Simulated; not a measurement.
# SrMnO3, HSE06: a self-consistent calculation at fixed positions

Program: an electronic-structure code (development build), plane waves with its own PAW datasets. The cell is a known structure type with other elements put in, at an estimated volume. It was generated, and needn't be a real material.

## Input

Lengths are in Å, energies in eV and positions fractional. Keys for the starting density, mixing and convergence are left out.

```yaml
crystal:
  lattice:
    - [4.02929921, 0.0, 0.0]
    - [0.0, 4.02929921, 0.0]
    - [0.0, 0.0, 4.02929921]
  atoms:
    - { symbol: Sr, position: [0.0, 0.0, 0.0] }
    - { symbol: Mn, position: [0.5, 0.5, 0.5], spin: 4.5 }
    - { symbol: O, position: [0.0, 0.0, 0.5] }
    - { symbol: O, position: [0.5, 0.0, 0.0] }
    - { symbol: O, position: [0.0, 0.5, 0.0] }
kpoints:
  mp_grid: { grid: [3, 3, 3], shift: [0, 0, 0] }
magnetization:
  spin_polarized: true
scf:
  occupations: { method: gaussian, width: 0.0189 }
hamiltonian:
  pseudopotentials: { kind: paw }
  xc: hse06
basis:
  ecutwfc: 420
```

## Result

The hybrid ran on the mesh above. Its free energy and density were then corrected to a 5×5×5 mesh, by adding the change that a PBE run showed between the two meshes.

- Free energy: -9138.3603 eV per cell, -1827.6721 eV per atom (its zero depends on the PAW datasets)
- Valence electrons: 43
- k-points at the start of the run: 4
- Spin: collinear
- Total spin moment of the cell: about 5.0 μB

Electrons near each atom are the smooth valence density's integral over a sphere (radii in Å: Sr 1.40, Mn 1.40, O 0.95). The spheres may overlap, only waves up to 11 Å⁻¹ are summed, and the values aren't ionic charges. The spin moments are the program's own, from other spheres that don't overlap.

| Atom | Electrons | Spin moment, μB |
|---|---|---|
| Sr 1 | 9.45 | 0.00 |
| Mn 2 | 13.26 | 4.75 |
| O 3 | 5.65 | 0.03 |
| O 4 | 5.65 | 0.03 |
| O 5 | 5.65 | 0.03 |

Long-wave Fourier components of the smooth valence density, as its integral over the cell times exp(-iG·r), in electrons:

| h k l | d, Å | Re | Im |
|---|---|---|---|
| 0 0 1 | 4.029 | -0.17 | 0.00 |
| 0 1 0 | 4.029 | -0.17 | 0.00 |
| 1 0 0 | 4.029 | -0.17 | 0.00 |
| 0 1 1 | 2.849 | 9.91 | 0.00 |
| 0 1 -1 | 2.849 | 9.91 | 0.00 |
| 1 0 1 | 2.849 | 9.91 | 0.00 |
| 1 0 -1 | 2.849 | 9.91 | 0.00 |
| 1 1 0 | 2.849 | 9.91 | 0.00 |
| 1 -1 0 | 2.849 | 9.91 | 0.00 |
| 1 1 1 | 2.326 | -16.4 | 0.00 |
| 1 1 -1 | 2.326 | -16.4 | 0.00 |
| 1 -1 1 | 2.326 | -16.4 | 0.00 |
| 1 -1 -1 | 2.326 | -16.4 | 0.00 |
| 0 0 2 | 2.015 | 19.2 | 0.00 |

This state isn't known to be the ground state.
